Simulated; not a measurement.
# PSnGaCa, r2SCAN: a self-consistent calculation at fixed positions

Program: an electronic-structure code (development build), plane waves with its own PAW datasets. The cell is a known structure type with other elements put in, at an estimated volume. It was generated, and needn't be a real material.

## Input

Lengths are in Å, energies in eV and positions fractional. Keys for the starting density, mixing and convergence are left out.

```yaml
crystal:
  lattice:
    - [2.295087, 3.975202, 0.0]
    - [-2.295087, 3.975202, 0.0]
    - [0.0, 0.0, 5.20011]
  atoms:
    - { symbol: P, position: [0.6667, 0.6666, 0.964] }
    - { symbol: Sn, position: [0.3333, 0.3334, 0.4465] }
    - { symbol: Ga, position: [0.6667, 0.6666, 0.6164] }
    - { symbol: Ca, position: [0.0, 0.0, 0.0] }
kpoints:
  mp_grid: { grid: [5, 5, 4], shift: [0.0, 0.0, 0.0] }
magnetization:
  spin_polarized: false
scf:
  occupations: { method: methfessel_paxton, width: 0.0139 }
  lower_state_search: "off"
hamiltonian:
  pseudopotentials: { kind: paw }
  xc: r2scan
basis:
  ecutwfc: 500
```

## Result

- Free energy: -12408.4030 eV per cell, -3102.1007 eV per atom (its zero depends on the PAW datasets)
- Energy extrapolated to zero smearing: -12408.4030 eV per cell
- Valence electrons: 42
- k-points at the start of the run: 33
- Spin: not polarised

Electrons near each atom are the smooth valence density's integral over a sphere (radii in Å: P 1.39, Sn 1.40, Ga 1.40, Ca 1.40). The spheres may overlap, only waves up to 11 Å⁻¹ are summed, and the values aren't ionic charges.

| Atom | Electrons |
|---|---|
| P 1 | 5.35 |
| Sn 2 | 12.21 |
| Ga 3 | 12.73 |
| Ca 4 | 8.55 |

Long-wave Fourier components of the smooth valence density, as its integral over the cell times exp(-iG·r), in electrons:

| h k l | d, Å | Re | Im |
|---|---|---|---|
| 0 0 1 | 5.200 | -7.70 | 4.56 |
| 0 1 0 | 3.975 | -4.86 | 2.92 |
| 1 0 0 | 3.975 | -4.84 | 2.92 |
| 1 1 0 | 3.975 | -4.84 | -2.92 |
| 0 1 1 | 3.158 | 4.02 | 0.76 |
| 0 1 -1 | 3.158 | 20.6 | 4.67 |
| 1 0 1 | 3.158 | 4.01 | 0.77 |
| 1 0 -1 | 3.158 | 20.6 | 4.67 |
| 1 1 1 | 3.158 | 20.6 | -4.67 |
| 1 1 -1 | 3.158 | 4.01 | -0.77 |
| 0 0 2 | 2.600 | 12.7 | -3.17 |
| 1 2 0 | 2.295 | 18.8 | 0.00 |
| 1 -1 0 | 2.295 | 18.8 | 0.00 |
| 2 1 0 | 2.295 | 18.8 | 0.00 |

This state isn't known to be the ground state.
